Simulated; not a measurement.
# In2N2Sc6, r2SCAN: a self-consistent calculation at fixed positions

Program: an electronic-structure code (development build), plane waves with its own PAW datasets. The cell is strained, with displaced atoms. It was generated, and needn't be a real material.

## Input

Lengths are in Å, energies in eV and positions fractional. Keys for the starting density, mixing and convergence are left out.

```yaml
crystal:
  lattice:
    - [8.47001, -0.147717, -0.137653]
    - [-0.073858, 4.323078, 0.039514]
    - [-0.068827, 0.039514, 4.41566]
  atoms:
    - { symbol: In, position: [0.010631, 0.064691, 0.996803] }
    - { symbol: In, position: [0.521792, 0.98695, 0.010103] }
    - { symbol: "N", position: [0.270722, 0.498719, 0.44844] }
    - { symbol: "N", position: [0.758536, 0.548218, 0.509006] }
    - { symbol: Sc, position: [0.266685, 0.554172, 0.022856] }
    - { symbol: Sc, position: [0.757025, 0.503141, 0.99757] }
    - { symbol: Sc, position: [0.02999, 0.525825, 0.528246] }
    - { symbol: Sc, position: [0.495738, 0.482976, 0.539144] }
    - { symbol: Sc, position: [0.218358, 0.011173, 0.503375] }
    - { symbol: Sc, position: [0.762554, 0.988418, 0.498426] }
kpoints:
  mp_grid: { grid: [2, 4, 4], shift: [0.0, 0.0, 0.0] }
magnetization:
  spin_polarized: false
scf:
  occupations: { method: fermi_dirac, width: 0.0115 }
  lower_state_search: "off"
hamiltonian:
  pseudopotentials: { kind: paw }
  xc: r2scan
basis:
  ecutwfc: 500
```

## Result

- Free energy: -24846.2051 eV per cell, -2484.6205 eV per atom (its zero depends on the PAW datasets)
- Energy extrapolated to zero smearing: -24846.2048 eV per cell
- Valence electrons: 102
- k-points at the start of the run: 20
- Spin: not polarised

Electrons near each atom are the smooth valence density's integral over a sphere (radii in Å: In 1.40, N 1.02, Sc 1.40). The spheres may overlap, only waves up to 11 Å⁻¹ are summed, and the values aren't ionic charges.

| Atom | Electrons |
|---|---|
| In 1 | 11.87 |
| In 2 | 11.81 |
| N 3 | 5.20 |
| N 4 | 5.04 |
| Sc 5 | 10.10 |
| Sc 6 | 9.78 |
| Sc 7 | 9.97 |
| Sc 8 | 10.00 |
| Sc 9 | 9.92 |
| Sc 10 | 10.03 |

Long-wave Fourier components of the smooth valence density, as the integral over the cell of the density times exp(-iG·r), in electrons:

| h k l | d, Å | Re | Im |
|---|---|---|---|
| 1 0 0 | 8.463 | 1.73 | -1.09 |
| 0 0 1 | 4.413 | -4.55 | 0.97 |
| 0 1 0 | 4.321 | -5.05 | 1.51 |
| 2 0 0 | 4.232 | -4.91 | -4.47 |
| 1 0 -1 | 3.965 | -0.14 | 1.41 |
| 1 -1 0 | 3.902 | 2.47 | 4.80 |
| 1 0 1 | 3.864 | -4.34 | 2.54 |
| 1 1 0 | 3.796 | 2.30 | -0.49 |
| 0 1 1 | 3.114 | 9.22 | -2.85 |
| 2 0 -1 | 3.103 | 8.75 | -3.00 |
| 2 -1 0 | 3.076 | 9.71 | -0.16 |
| 0 1 -1 | 3.061 | 8.39 | -0.42 |
| 2 0 1 | 3.008 | 10.0 | 4.87 |
| 2 1 0 | 2.973 | 8.19 | -10.8 |

This state isn't known to be the ground state.
